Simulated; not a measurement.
# La3Mg3Tl3, r2SCAN: a self-consistent calculation at fixed positions

Program: an electronic-structure code (development build), plane waves with its own PAW datasets. The cell is strained, with displaced atoms. It was generated, and needn't be a real material.

## Input

Lengths are in Å, energies in eV and positions fractional. Keys for the starting density, mixing and convergence are left out.

```yaml
crystal:
  lattice:
    - [8.069597, 0.142397, 0.201142]
    - [-3.911479, 6.778578, -0.069544]
    - [0.123018, 0.021912, 4.8616]
  atoms:
    - { symbol: La, position: [0.404146, 0.983824, 0.020626] }
    - { symbol: La, position: [0.589349, 0.592326, 0.007974] }
    - { symbol: La, position: [0.006493, 0.439533, 0.009099] }
    - { symbol: Mg, position: [0.755121, 0.009156, 0.505253] }
    - { symbol: Mg, position: [0.237953, 0.238491, 0.496009] }
    - { symbol: Mg, position: [0.02027, 0.756014, 0.488919] }
    - { symbol: Tl, position: [0.997821, 0.003116, 0.976794] }
    - { symbol: Tl, position: [0.662193, 0.34309, 0.499747] }
    - { symbol: Tl, position: [0.345731, 0.674863, 0.493073] }
kpoints:
  mp_grid: { grid: [3, 3, 4], shift: [0.5, 0.5, 0.0] }
magnetization:
  spin_polarized: false
scf:
  occupations: { method: fermi_dirac }
  lower_state_search: "off"
hamiltonian:
  pseudopotentials: { kind: paw }
  xc: r2scan
basis:
  ecutwfc: 500
```

## Result

- Free energy: -58952.9179 eV per cell, -6550.3242 eV per atom (its zero depends on the PAW datasets)
- Energy extrapolated to zero smearing: -58952.8657 eV per cell
- Valence electrons: 102
- k-points at the start of the run: 19
- Spin: not polarised

Electrons near each atom are the smooth valence density's integral over a sphere (radii in Å: La 1.40, Mg 1.40, Tl 1.40). The spheres may overlap, only waves up to 11 Å⁻¹ are summed, and the values aren't ionic charges.

| Atom | Electrons |
|---|---|
| La 1 | 8.14 |
| La 2 | 8.13 |
| La 3 | 8.13 |
| Mg 4 | 8.80 |
| Mg 5 | 8.81 |
| Mg 6 | 8.86 |
| Tl 7 | 11.43 |
| Tl 8 | 11.44 |
| Tl 9 | 11.49 |

Long-wave Fourier components of the smooth valence density, as its integral over the cell times exp(-iG·r), in electrons:

| h k l | d, Å | Re | Im |
|---|---|---|---|
| 1 0 0 | 7.054 | 3.06 | -1.34 |
| 0 1 0 | 6.846 | 3.25 | 2.36 |
| 1 -1 0 | 6.840 | 2.27 | -0.36 |
| 0 0 1 | 4.857 | -14.4 | -1.22 |
| 1 0 1 | 4.093 | 5.06 | 1.99 |
| 1 -1 1 | 4.034 | 4.64 | 2.26 |
| 1 1 0 | 4.033 | 13.7 | 1.90 |
| 2 -1 0 | 4.029 | 10.4 | -4.16 |
| 0 1 1 | 3.976 | 5.45 | 2.92 |
| 0 1 -1 | 3.947 | 3.70 | -0.11 |
| 1 0 -1 | 3.914 | 7.07 | -1.03 |
| 1 -2 0 | 3.913 | 12.5 | 8.58 |
| 1 -1 -1 | 3.890 | 5.96 | -1.78 |
| 2 0 0 | 3.527 | 2.69 | -2.26 |

This state isn't known to be the ground state.
